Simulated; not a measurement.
# TbGe2Ag2, PBE: a self-consistent calculation at fixed positions

Program: an electronic-structure code (development build), plane waves with its own PAW datasets. The cell is a slab in vacuum. It was generated, and needn't be a real material.

## Input

Lengths are in Å, energies in eV and positions fractional. Keys for the starting density, mixing and convergence are left out.

```yaml
crystal:
  lattice:
    - [4.350677, 0.0, 0.0]
    - [2.178573, 5.896821, 0.0]
    - [0.0, 0.0, 15.500471]
  atoms:
    - { symbol: Tb, position: [0.049535, 0.94477, 0.024299] }
    - { symbol: Ge, position: [0.680051, 0.624422, 0.126944] }
    - { symbol: Ge, position: [0.426492, 0.044232, 0.192621] }
    - { symbol: Ag, position: [0.276798, 0.370167, 0.084457] }
    - { symbol: Ag, position: [0.871944, 0.244225, 0.229247] }
kpoints:
  mp_grid: { grid: [5, 3, 1], shift: [0.0, 0.0, 0.0] }
magnetization:
  spin_polarized: false
scf:
  occupations: { method: fermi_dirac }
  lower_state_search: "off"
hamiltonian:
  pseudopotentials: { kind: paw }
  xc: pbe
basis:
  ecutwfc: 420
```

## Result

- Free energy: -33707.9498 eV per cell, -6741.5900 eV per atom (its zero depends on the PAW datasets)
- Energy extrapolated to zero smearing: -33707.4672 eV per cell
- Valence electrons: 85
- k-points at the start of the run: 8
- Spin: not polarised

Electrons near each atom are the smooth valence density's integral over a sphere (radii in Å: Tb 1.40, Ge 1.40, Ag 1.40). The spheres may overlap, only waves up to 11 Å⁻¹ are summed, and the values aren't ionic charges.

| Atom | Electrons |
|---|---|
| Tb 1 | 16.76 |
| Ge 2 | 12.75 |
| Ge 3 | 12.91 |
| Ag 4 | 18.08 |
| Ag 5 | 18.05 |

Long-wave Fourier components of the smooth valence density, as its integral over the cell times exp(-iG·r), in electrons:

| h k l | d, Å | Re | Im |
|---|---|---|---|
| 0 0 1 | 15.501 | 51.3 | -53.7 |
| 0 0 2 | 7.750 | -2.16 | -47.1 |
| 0 1 0 | 5.897 | 7.23 | -18.3 |
| 0 1 1 | 5.511 | -15.8 | -4.52 |
| 0 1 -1 | 5.511 | 21.5 | -0.46 |
| 0 0 3 | 5.167 | -12.1 | -10.9 |
| 0 1 2 | 4.693 | -7.31 | 22.5 |
| 0 1 -2 | 4.693 | 5.62 | 10.8 |
| 1 1 0 | 4.082 | 1.28 | -10.1 |
| 1 0 0 | 4.081 | 6.40 | -3.23 |
| 1 1 1 | 3.948 | -12.2 | 5.63 |
| 1 1 -1 | 3.948 | 13.9 | -2.88 |
| 1 0 1 | 3.947 | 10.3 | -8.51 |
| 1 0 -1 | 3.947 | 0.35 | -11.8 |

This state isn't known to be the ground state.
